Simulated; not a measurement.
# Nb2Cu4Se8K2, revPBE: a self-consistent calculation at fixed positions

Program: an electronic-structure code (development build), plane waves with its own PAW datasets. The cell is a slab in vacuum. It was generated, and needn't be a real material.

## Input

Lengths are in Å, energies in eV and positions fractional. Keys for the starting density, mixing and convergence are left out.

```yaml
crystal:
  lattice:
    - [5.618529, 0.0, 0.0]
    - [0.012734, -7.571069, 0.0]
    - [0.0, 0.0, 19.829904]
  atoms:
    - { symbol: Nb, position: [0.333017, 0.758815, 0.250522], spin: 1.0 }
    - { symbol: Nb, position: [0.326166, 0.247397, 0.026593], spin: -1.0 }
    - { symbol: Cu, position: [0.329137, 0.999253, 0.137031], spin: 1.0 }
    - { symbol: Cu, position: [0.339269, 0.505401, 0.141907], spin: -1.0 }
    - { symbol: Se, position: [0.594646, 0.740228, 0.150258] }
    - { symbol: Se, position: [0.616222, 0.258827, 0.141042] }
    - { symbol: K, position: [0.062233, 0.759992, 0.433206] }
    - { symbol: K, position: [0.609304, 0.249367, 0.308785] }
    - { symbol: Se, position: [0.592256, 0.755445, 0.344962] }
    - { symbol: Se, position: [0.115982, 0.253725, 0.410675] }
    - { symbol: Cu, position: [0.85636, 0.753786, 0.243166], spin: 1.0 }
    - { symbol: Cu, position: [0.835416, 0.227348, 0.03505], spin: -1.0 }
    - { symbol: Se, position: [0.11008, 0.022036, 0.246374] }
    - { symbol: Se, position: [0.093044, 0.964101, 0.036539] }
    - { symbol: Se, position: [0.104501, 0.49364, 0.242386] }
    - { symbol: Se, position: [0.112494, 0.504771, 0.044359] }
kpoints:
  mp_grid: { grid: [3, 3, 1], shift: [0.0, 0.5, 0.0] }
magnetization:
  spin_polarized: true
scf:
  occupations: { method: fermi_dirac }
hamiltonian:
  pseudopotentials: { kind: paw }
  xc: revpbe
basis:
  ecutwfc: 420
```

## Result

- Free energy: -82505.0663 eV per cell, -5156.5666 eV per atom (its zero depends on the PAW datasets)
- Energy extrapolated to zero smearing: -82504.9874 eV per cell
- Valence electrons: 248
- k-points at the start of the run: 5
- Spin: collinear

Electrons near each atom are the smooth valence density's integral over a sphere (radii in Å: Nb 1.40, Cu 1.40, Se 1.40, K 1.40). The spheres may overlap, only waves up to 11 Å⁻¹ are summed, and the values aren't ionic charges. The spin moments are the program's own, from other spheres that don't overlap.

| Atom | Electrons | Spin moment, μB |
|---|---|---|
| Nb 1 | 11.65 | 0.01 |
| Nb 2 | 11.29 | -0.45 |
| Cu 3 | 18.59 | 0.02 |
| Cu 4 | 18.86 | 0.02 |
| Se 5 | 15.24 | 0.01 |
| Se 6 | 15.03 | 0.02 |
| K 7 | 7.80 | 0.00 |
| K 8 | 7.81 | 0.00 |
| Se 9 | 15.17 | 0.01 |
| Se 10 | 14.75 | 0.72 |
| Cu 11 | 18.71 | 0.01 |
| Cu 12 | 18.44 | -0.02 |
| Se 13 | 15.18 | 0.01 |
| Se 14 | 15.05 | 0.00 |
| Se 15 | 15.19 | 0.01 |
| Se 16 | 15.20 | 0.01 |

Long-wave Fourier components of the smooth valence density, as its integral over the cell times exp(-iG·r), in electrons:

| h k l | d, Å | Re | Im |
|---|---|---|---|
| 0 0 1 | 19.830 | 73.4 | -165 |
| 0 0 2 | 9.915 | -20.3 | -56.2 |
| 0 1 0 | 7.571 | 2.29 | 1.75 |
| 0 1 1 | 7.073 | 24.1 | -23.5 |
| 0 1 -1 | 7.073 | -21.9 | -24.5 |
| 0 0 3 | 6.610 | 2.26 | -29.2 |
| 0 1 2 | 6.017 | -5.38 | -48.6 |
| 0 1 -2 | 6.017 | 12.0 | -54.3 |
| 1 0 0 | 5.619 | 14.4 | -37.0 |
| 1 0 1 | 5.406 | -24.3 | -11.5 |
| 1 0 -1 | 5.406 | 16.3 | -18.1 |
| 0 1 3 | 4.979 | -33.7 | -18.9 |
| 0 1 -3 | 4.979 | 47.1 | -19.1 |
| 0 0 4 | 4.957 | 12.4 | -8.80 |

This state isn't known to be the ground state.
